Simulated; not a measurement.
# Se4Gd2Ag2, PBE: a self-consistent calculation at fixed positions

Program: an electronic-structure code (development build), plane waves with its own PAW datasets. The cell matches entry 1509364 of the Crystallography Open Database, at 0.981 times its volume per atom.

## Input

Lengths are in Å, energies in eV and positions fractional. Keys for the starting density, mixing and convergence are left out.

```yaml
crystal:
  lattice:
    - [0.0, 7.958332, 0.0]
    - [7.958332, 0.0, 0.0]
    - [3.979166, 3.979166, -6.184846]
  atoms:
    - { symbol: Se, position: [0.77, 0.77, 0.46] }
    - { symbol: Se, position: [0.52, 0.02, 0.96] }
    - { symbol: Gd, position: [0.0, 0.0, 0.0] }
    - { symbol: Gd, position: [0.75, 0.25, 0.5] }
    - { symbol: Ag, position: [0.54, 0.54, 0.92] }
    - { symbol: Ag, position: [0.29, 0.79, 0.42] }
    - { symbol: Se, position: [0.23, 0.23, 0.54] }
    - { symbol: Se, position: [0.98, 0.48, 0.04] }
kpoints:
  mp_grid: { grid: [3, 3, 3], shift: [0.0, 0.0, 0.5] }
magnetization:
  spin_polarized: false
scf:
  occupations: { method: fermi_dirac }
  lower_state_search: "off"
hamiltonian:
  pseudopotentials: { kind: paw }
  xc: pbe
basis:
  ecutwfc: 420
```

## Result

- Free energy: -55709.3238 eV per cell, -6963.6655 eV per atom (its zero depends on the PAW datasets)
- Energy extrapolated to zero smearing: -55708.3945 eV per cell
- Valence electrons: 138
- k-points at the start of the run: 6
- Spin: not polarised

Electrons near each atom are the smooth valence density's integral over a sphere (radii in Å: Se 1.40, Gd 1.40, Ag 1.40). The spheres may overlap, only waves up to 11 Å⁻¹ are summed, and the values aren't ionic charges.

| Atom | Electrons |
|---|---|
| Se 1 | 14.83 |
| Se 2 | 14.83 |
| Gd 3 | 15.66 |
| Gd 4 | 15.66 |
| Ag 5 | 17.69 |
| Ag 6 | 17.69 |
| Se 7 | 14.80 |
| Se 8 | 14.80 |

Long-wave Fourier components of the smooth valence density, as its integral over the cell times exp(-iG·r), in electrons:

| h k l | d, Å | Re | Im |
|---|---|---|---|
| 0 1 0 | 6.693 | 6.74 | 1.80 |
| 1 0 0 | 6.693 | -1.80 | 6.74 |
| 0 1 1 | 6.693 | 6.74 | -1.80 |
| 1 0 1 | 6.693 | -1.80 | -6.74 |
| 1 1 0 | 4.162 | 2.09 | -14.6 |
| 1 -1 1 | 4.162 | 2.09 | 14.6 |
| 1 -1 -1 | 4.162 | 2.09 | -14.6 |
| 1 1 2 | 4.162 | 2.09 | 14.6 |
| 0 2 1 | 3.979 | 106 | 0.00 |
| 2 0 1 | 3.979 | 106 | 0.00 |
| 0 1 -1 | 3.661 | -17.3 | 2.25 |
| 1 0 -1 | 3.661 | 2.25 | 17.3 |
| 0 1 2 | 3.661 | -17.3 | -2.25 |
| 1 0 2 | 3.661 | 2.25 | -17.3 |

This state isn't known to be the ground state.
